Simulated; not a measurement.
# As2Rh2Ca, a composed functional: a self-consistent calculation at fixed positions

Program: an electronic-structure code (development build), plane waves with its own PAW datasets. The cell is a known structure type with other elements put in, then strained and with its atoms displaced. It was generated, and needn't be a real material.

## Input

Lengths are in Å, energies in eV and positions fractional. Keys for the starting density, mixing and convergence are left out.

```yaml
crystal:
  lattice:
    - [4.142516, 0.043033, 0.090121]
    - [-2.03399, 3.719986, -0.032574]
    - [0.147445, 0.023589, 6.531713]
  atoms:
    - { symbol: As, position: [0.308237, 0.67641, 0.222912] }
    - { symbol: As, position: [0.661695, 0.33494, 0.758613] }
    - { symbol: Rh, position: [0.339765, 0.672235, 0.63023] }
    - { symbol: Rh, position: [0.66486, 0.371856, 0.370365] }
    - { symbol: Ca, position: [0.978171, 0.979174, 0.992546] }
kpoints:
  mp_grid: { grid: [5, 5, 3], shift: [0.0, 0.0, 0.0] }
magnetization:
  spin_polarized: false
scf:
  occupations: { method: fermi_dirac }
  lower_state_search: "off"
hamiltonian:
  pseudopotentials: { kind: paw }
  xc: { exchange: r2scan, correlation: pbe }
basis:
  ecutwfc: 500
```

## Result

- Free energy: -24382.0474 eV per cell, -4876.4095 eV per atom (its zero depends on the PAW datasets)
- Energy extrapolated to zero smearing: -24381.9901 eV per cell
- Valence electrons: 74
- k-points at the start of the run: 38
- Spin: not polarised

Electrons near each atom are the smooth valence density's integral over a sphere (radii in Å: As 1.40, Rh 1.40, Ca 1.40). The spheres may overlap, only waves up to 11 Å⁻¹ are summed, and the values aren't ionic charges.

| Atom | Electrons |
|---|---|
| As 1 | 14.18 |
| As 2 | 14.24 |
| Rh 3 | 16.13 |
| Rh 4 | 16.13 |
| Ca 5 | 8.54 |

Long-wave Fourier components of the smooth valence density, as its integral over the cell times exp(-iG·r), in electrons:

| h k l | d, Å | Re | Im |
|---|---|---|---|
| 0 0 1 | 6.527 | -9.41 | 0.61 |
| 0 1 0 | 3.741 | -18.9 | 3.31 |
| 1 0 0 | 3.653 | -16.4 | 0.14 |
| 1 -1 0 | 3.591 | -15.6 | -2.79 |
| 0 0 2 | 3.263 | -16.0 | -1.82 |
| 0 1 1 | 3.254 | 18.9 | 2.05 |
| 1 0 1 | 3.246 | 8.50 | -2.31 |
| 0 1 -1 | 3.237 | 8.77 | -0.72 |
| 1 -1 1 | 3.194 | 12.0 | 2.09 |
| 1 0 -1 | 3.132 | 17.1 | 1.23 |
| 1 -1 -1 | 3.100 | 8.13 | 1.04 |
| 1 0 2 | 2.486 | -6.03 | 2.22 |
| 0 1 2 | 2.467 | 30.8 | -0.18 |
| 1 -1 2 | 2.459 | 33.6 | 5.61 |

This state isn't known to be the ground state.
